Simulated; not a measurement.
# AgNiO3, r2SCAN: a self-consistent calculation at fixed positions

Program: an electronic-structure code (development build), plane waves with its own PAW datasets. The cell is a known structure type with other elements put in, at an estimated volume. It was generated, and needn't be a real material.

## Input

Lengths are in Å, energies in eV and positions fractional. Keys for the starting density, mixing and convergence are left out.

```yaml
crystal:
  lattice:
    - [3.54074571, 0.0, 0.0]
    - [0.0, 3.54074571, 0.0]
    - [0.0, 0.0, 3.54074571]
  atoms:
    - { symbol: Ag, position: [0.5, 0.5, 0.5] }
    - { symbol: Ni, position: [0.0, 0.0, 0.0] }
    - { symbol: O, position: [0.5, 0.0, 0.0] }
    - { symbol: O, position: [0.0, 0.5, 0.0] }
    - { symbol: O, position: [0.0, 0.0, 0.5] }
kpoints:
  mp_grid: { grid: [5, 5, 5], shift: [0.5, 0.5, 0.5] }
magnetization:
  spin_polarized: false
scf:
  occupations: { method: fermi_dirac, width: 0.0101 }
  lower_state_search: "off"
hamiltonian:
  pseudopotentials: { kind: paw }
  xc: r2scan
basis:
  ecutwfc: 500
```

## Result

- Free energy: -15147.1798 eV per cell, -3029.4360 eV per atom (its zero depends on the PAW datasets)
- Energy extrapolated to zero smearing: -15147.1760 eV per cell
- Valence electrons: 55
- k-points at the start of the run: 10
- Spin: not polarised

Electrons near each atom are the smooth valence density's integral over a sphere (radii in Å: Ag 1.40, Ni 1.38, O 0.95). The spheres may overlap, only waves up to 11 Å⁻¹ are summed, and the values aren't ionic charges.

| Atom | Electrons |
|---|---|
| Ag 1 | 17.92 |
| Ni 2 | 20.34 |
| O 3 | 5.74 |
| O 4 | 5.74 |
| O 5 | 5.74 |

Long-wave Fourier components of the smooth valence density, as its integral over the cell times exp(-iG·r), in electrons:

| h k l | d, Å | Re | Im |
|---|---|---|---|
| 0 0 1 | 3.541 | 5.16 | 0.00 |
| 0 1 0 | 3.541 | 5.16 | 0.00 |
| 1 0 0 | 3.541 | 5.16 | 0.00 |
| 0 1 1 | 2.504 | 19.1 | 0.00 |
| 0 1 -1 | 2.504 | 19.1 | 0.00 |
| 1 0 1 | 2.504 | 19.1 | 0.00 |
| 1 0 -1 | 2.504 | 19.1 | 0.00 |
| 1 1 0 | 2.504 | 19.1 | 0.00 |
| 1 -1 0 | 2.504 | 19.1 | 0.00 |
| 1 1 1 | 2.044 | -7.41 | 0.00 |
| 1 1 -1 | 2.044 | -7.41 | 0.00 |
| 1 -1 1 | 2.044 | -7.41 | 0.00 |
| 1 -1 -1 | 2.044 | -7.41 | 0.00 |
| 0 0 2 | 1.770 | 23.9 | 0.00 |

This state isn't known to be the ground state.
